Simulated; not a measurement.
# Eu4Mn4P6, a composed functional: a self-consistent calculation at fixed positions

Program: an electronic-structure code (development build), plane waves with its own PAW datasets. The cell is a known structure type with other elements put in, at an estimated volume. It was generated, and needn't be a real material.

## Input

Lengths are in Å, energies in eV and positions fractional. Keys for the starting density, mixing and convergence are left out.

```yaml
crystal:
  lattice:
    - [0.0, 4.13623828, 0.0]
    - [7.84383085, -2.06811964, 0.0]
    - [-0.93336224, 2.06811964, -9.28901295]
  atoms:
    - { symbol: Eu, position: [0.26968, 0.87225, 0.33289] }
    - { symbol: Eu, position: [0.73032, 0.12775, 0.66711] }
    - { symbol: Eu, position: [0.39134, 0.73487, 0.95219] }
    - { symbol: Eu, position: [0.60866, 0.26513, 0.04781] }
    - { symbol: Mn, position: [0.04032, 0.76446, 0.68382] }
    - { symbol: Mn, position: [0.95968, 0.23554, 0.31618] }
    - { symbol: Mn, position: [0.40964, 0.47103, 0.65175] }
    - { symbol: Mn, position: [0.59036, 0.52897, 0.34825] }
    - { symbol: P, position: [0.0711, 0.0251, 0.8829] }
    - { symbol: P, position: [0.9289, 0.9749, 0.1171] }
    - { symbol: P, position: [0.151, 0.5058, 0.2038] }
    - { symbol: P, position: [0.849, 0.4942, 0.7962] }
    - { symbol: P, position: [0.3875, 0.2349, 0.4599] }
    - { symbol: P, position: [0.6125, 0.7651, 0.5401] }
kpoints:
  mp_grid: { grid: [5, 3, 2], shift: [0.5, 0.5, 0.0] }
magnetization:
  spin_polarized: false
scf:
  occupations: { method: methfessel_paxton, width: 0.048 }
  lower_state_search: "off"
hamiltonian:
  pseudopotentials: { kind: paw }
  xc: { exchange: { slater: 0.73, pbe: 0.27 }, correlation: vwn5 }
basis:
  ecutwfc: 420
```

## Result

- Free energy: -54427.6178 eV per cell, -3887.6870 eV per atom (its zero depends on the PAW datasets)
- Energy extrapolated to zero smearing: -54427.6079 eV per cell
- Valence electrons: 158
- k-points at the start of the run: 16
- Spin: not polarised

Electrons near each atom are the smooth valence density's integral over a sphere (radii in Å: Eu 1.40, Mn 1.40, P 1.39). The spheres may overlap, only waves up to 11 Å⁻¹ are summed, and the values aren't ionic charges.

| Atom | Electrons |
|---|---|
| Eu 1 | 14.73 |
| Eu 2 | 14.73 |
| Eu 3 | 14.72 |
| Eu 4 | 14.72 |
| Mn 5 | 14.38 |
| Mn 6 | 14.38 |
| Mn 7 | 14.36 |
| Mn 8 | 14.36 |
| P 9 | 4.55 |
| P 10 | 4.55 |
| P 11 | 4.55 |
| P 12 | 4.55 |
| P 13 | 4.58 |
| P 14 | 4.58 |

Long-wave Fourier components of the smooth valence density, as its integral over the cell times exp(-iG·r), in electrons:

| h k l | d, Å | Re | Im |
|---|---|---|---|
| 0 0 1 | 9.289 | -13.3 | 0.00 |
| 0 1 0 | 7.804 | -6.12 | 0.00 |
| 0 1 -1 | 6.293 | 16.8 | 0.00 |
| 0 1 1 | 5.701 | -7.35 | 0.00 |
| 0 0 2 | 4.644 | -16.4 | 0.00 |
| 0 1 -2 | 4.179 | 13.2 | 0.00 |
| 1 0 0 | 3.929 | -14.1 | 0.00 |
| 1 -1 1 | 3.929 | -14.1 | 0.00 |
| 0 2 0 | 3.902 | -19.6 | 0.00 |
| 1 0 1 | 3.888 | -8.46 | 0.00 |
| 1 -1 0 | 3.888 | -8.46 | 0.00 |
| 0 1 2 | 3.827 | -8.69 | 0.00 |
| 0 2 -1 | 3.733 | -25.0 | 0.00 |
| 0 2 1 | 3.476 | -3.99 | 0.00 |

This state isn't known to be the ground state.
